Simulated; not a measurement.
# Ir2B2Cu, r2SCANh: a self-consistent calculation at fixed positions

Program: an electronic-structure code (development build), plane waves with its own PAW datasets. The cell is a known structure type with other elements put in, at an estimated volume. It was generated, and needn't be a real material.

## Input

Lengths are in Å, energies in eV and positions fractional. Keys for the starting density, mixing and convergence are left out.

```yaml
crystal:
  lattice:
    - [0.0, 2.971378, 0.0]
    - [2.971378, 0.0, 0.0]
    - [1.485689, 1.485689, -6.328029]
  atoms:
    - { symbol: Ir, position: [0.37347, 0.37347, 0.25306] }
    - { symbol: Ir, position: [0.62653, 0.62653, 0.74694] }
    - { symbol: B, position: [0.75, 0.25, 0.5] }
    - { symbol: B, position: [0.25, 0.75, 0.5] }
    - { symbol: Cu, position: [0.0, 0.0, 0.0] }
kpoints:
  mp_grid: { grid: [4, 4, 2], shift: [0, 0, 0] }
magnetization:
  spin_polarized: false
scf:
  occupations: { method: gaussian, width: 0.011 }
hamiltonian:
  pseudopotentials: { kind: paw }
  xc: r2scanh
basis:
  ecutwfc: 500
```

## Result

The hybrid ran on the mesh above. Its free energy and density were then corrected to a 6×6×3 mesh, by adding the change that an r2SCAN run showed between the two meshes.

- Free energy: -30838.7647 eV per cell, -6167.7529 eV per atom (its zero depends on the PAW datasets)
- Valence electrons: 59
- k-points at the start of the run: 14
- Spin: not polarised

Electrons near each atom are the smooth valence density's integral over a sphere (radii in Å: Ir 1.40, B 1.15, Cu 1.40). The spheres may overlap, only waves up to 11 Å⁻¹ are summed, and the values aren't ionic charges.

| Atom | Electrons |
|---|---|
| Ir 1 | 16.36 |
| Ir 2 | 16.36 |
| B 3 | 3.28 |
| B 4 | 3.28 |
| Cu 5 | 18.89 |

Long-wave Fourier components of the smooth valence density, as its integral over the cell times exp(-iG·r), in electrons:

| h k l | d, Å | Re | Im |
|---|---|---|---|
| 0 0 1 | 6.328 | 12.2 | 0.00 |
| 0 0 2 | 3.164 | -3.12 | 0.00 |
| 0 1 0 | 2.893 | 1.01 | 0.00 |
| 0 1 1 | 2.893 | 1.01 | 0.00 |
| 1 0 0 | 2.893 | 1.01 | 0.00 |
| 1 0 1 | 2.893 | 1.01 | 0.00 |
| 0 1 2 | 2.429 | 24.4 | 0.00 |
| 0 1 -1 | 2.429 | 24.4 | 0.00 |
| 1 0 2 | 2.429 | 24.4 | 0.00 |
| 1 0 -1 | 2.429 | 24.4 | 0.00 |
| 0 0 3 | 2.109 | 11.9 | 0.00 |
| 1 1 1 | 2.101 | 23.0 | 0.00 |
| 1 -1 0 | 2.101 | 23.0 | 0.00 |
| 1 1 0 | 1.994 | 12.0 | 0.00 |

This state isn't known to be the ground state.
